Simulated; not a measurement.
# KBS2, r2SCAN: a self-consistent calculation at fixed positions

Program: an electronic-structure code (development build), plane waves with its own PAW datasets. The cell is a known structure type with other elements put in, at an estimated volume. It was generated, and needn't be a real material.

## Input

Lengths are in Å, energies in eV and positions fractional. Keys for the starting density, mixing and convergence are left out.

```yaml
crystal:
  lattice:
    - [1.890183, 3.273892, 0.0]
    - [-1.890183, 3.273892, 0.0]
    - [-1.890183, 1.091294, 6.842139]
  atoms:
    - { symbol: K, position: [0.0, 0.0, 0.0] }
    - { symbol: B, position: [0.5, 0.0, 0.5] }
    - { symbol: S, position: [0.2345, 0.531, 0.7035] }
    - { symbol: S, position: [0.7655, 0.469, 0.2965] }
kpoints:
  mp_grid: { grid: [6, 6, 3], shift: [0.0, 0.5, 0.5] }
magnetization:
  spin_polarized: false
scf:
  occupations: { method: fermi_dirac }
  lower_state_search: "off"
hamiltonian:
  pseudopotentials: { kind: paw }
  xc: r2scan
basis:
  ecutwfc: 500
```

## Result

- Free energy: -3509.0511 eV per cell, -877.2628 eV per atom (its zero depends on the PAW datasets)
- Energy extrapolated to zero smearing: -3509.0489 eV per cell
- Valence electrons: 24
- k-points at the start of the run: 33
- Spin: not polarised

Electrons near each atom are the smooth valence density's integral over a sphere (radii in Å: K 1.40, B 1.15, S 1.32). The spheres may overlap, only waves up to 11 Å⁻¹ are summed, and the values aren't ionic charges.

| Atom | Electrons |
|---|---|
| K 1 | 7.92 |
| B 2 | 1.84 |
| S 3 | 5.12 |
| S 4 | 5.12 |

Long-wave Fourier components of the smooth valence density, as the integral over the cell of the density times exp(-iG·r), in electrons:

| h k l | d, Å | Re | Im |
|---|---|---|---|
| 0 0 1 | 6.842 | 2.32 | 0.00 |
| 0 0 2 | 3.421 | 1.62 | 0.00 |
| 1 0 0 | 3.233 | 4.70 | 0.00 |
| 0 1 1 | 3.233 | 4.70 | 0.00 |
| 1 1 0 | 3.233 | 4.70 | 0.00 |
| 1 0 -1 | 3.119 | 0.90 | 0.00 |
| 0 1 0 | 3.119 | 0.90 | 0.00 |
| 1 1 1 | 3.119 | 0.90 | 0.00 |
| 1 0 1 | 2.760 | 9.68 | 0.00 |
| 0 1 2 | 2.760 | 9.68 | 0.00 |
| 1 1 -1 | 2.760 | 9.68 | 0.00 |
| 0 1 -1 | 2.560 | 5.23 | 0.00 |
| 1 0 -2 | 2.560 | 5.23 | 0.00 |
| 1 1 2 | 2.560 | 5.23 | 0.00 |

This state isn't known to be the ground state.
